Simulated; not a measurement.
# Au2Al4O7, PBE: a self-consistent calculation at fixed positions

Program: an electronic-structure code (development build), plane waves with its own PAW datasets. The cell is a slab in vacuum. It was generated, and needn't be a real material.

## Input

Lengths are in Å, energies in eV and positions fractional. Keys for the starting density, mixing and convergence are left out.

```yaml
crystal:
  lattice:
    - [5.807689, 0.0, 0.0]
    - [2.874408, -5.256066, 0.0]
    - [0.0, 0.0, 15.616369]
  atoms:
    - { symbol: Au, position: [0.30109, 0.335876, 0.282814] }
    - { symbol: Au, position: [0.303725, 0.307465, 0.047971] }
    - { symbol: Al, position: [0.769519, 0.808302, 0.158206] }
    - { symbol: Al, position: [0.30943, 0.796582, 0.170761] }
    - { symbol: Al, position: [0.768722, 0.371979, 0.161283] }
    - { symbol: Al, position: [0.662072, 0.634031, 0.025637] }
    - { symbol: O, position: [0.825145, 0.295597, 0.040458] }
    - { symbol: O, position: [0.811997, 0.790708, 0.057584] }
    - { symbol: O, position: [0.466663, 0.003183, 0.205096] }
    - { symbol: O, position: [0.453936, 0.48712, 0.204646] }
    - { symbol: O, position: [0.963996, 0.477323, 0.204116] }
    - { symbol: O, position: [0.292475, 0.843413, 0.044266] }
    - { symbol: O, position: [0.954861, 0.002785, 0.201816] }
kpoints:
  mp_grid: { grid: [4, 4, 1], shift: [0.0, 0.0, 0.0] }
magnetization:
  spin_polarized: false
scf:
  occupations: { method: fermi_dirac }
  lower_state_search: "off"
hamiltonian:
  pseudopotentials: { kind: paw }
  xc: pbe
basis:
  ecutwfc: 420
```

## Result

- Free energy: -32420.5464 eV per cell, -2493.8882 eV per atom (its zero depends on the PAW datasets)
- Energy extrapolated to zero smearing: -32420.5182 eV per cell
- Valence electrons: 92
- k-points at the start of the run: 10
- Spin: not polarised

Electrons near each atom are the smooth valence density's integral over a sphere (radii in Å: Au 1.40, Al 1.40, O 0.95). The spheres may overlap, only waves up to 11 Å⁻¹ are summed, and the values aren't ionic charges.

| Atom | Electrons |
|---|---|
| Au 1 | 17.91 |
| Au 2 | 17.48 |
| Al 3 | 4.53 |
| Al 4 | 3.52 |
| Al 5 | 3.99 |
| Al 6 | 3.86 |
| O 7 | 5.61 |
| O 8 | 5.90 |
| O 9 | 5.76 |
| O 10 | 5.89 |
| O 11 | 5.81 |
| O 12 | 5.55 |
| O 13 | 5.70 |

Long-wave Fourier components of the smooth valence density, as its integral over the cell times exp(-iG·r), in electrons:

| h k l | d, Å | Re | Im |
|---|---|---|---|
| 0 0 1 | 15.616 | 45.0 | -59.5 |
| 0 0 2 | 7.808 | -7.63 | -32.2 |
| 0 1 0 | 5.256 | -11.7 | -22.4 |
| 0 0 3 | 5.205 | 9.29 | 0.68 |
| 1 0 0 | 5.096 | -7.86 | -22.2 |
| 1 1 0 | 5.071 | -18.8 | 15.1 |
| 0 1 1 | 4.981 | -17.0 | 3.22 |
| 0 1 -1 | 4.981 | 13.5 | -14.2 |
| 1 0 1 | 4.844 | -17.0 | 1.11 |
| 1 0 -1 | 4.844 | 14.0 | -10.2 |
| 1 1 1 | 4.823 | 6.42 | 13.4 |
| 1 1 -1 | 4.823 | -18.5 | -11.7 |
| 0 1 2 | 4.360 | 5.53 | 3.13 |
| 0 1 -2 | 4.360 | 2.72 | 6.11 |

This state isn't known to be the ground state.
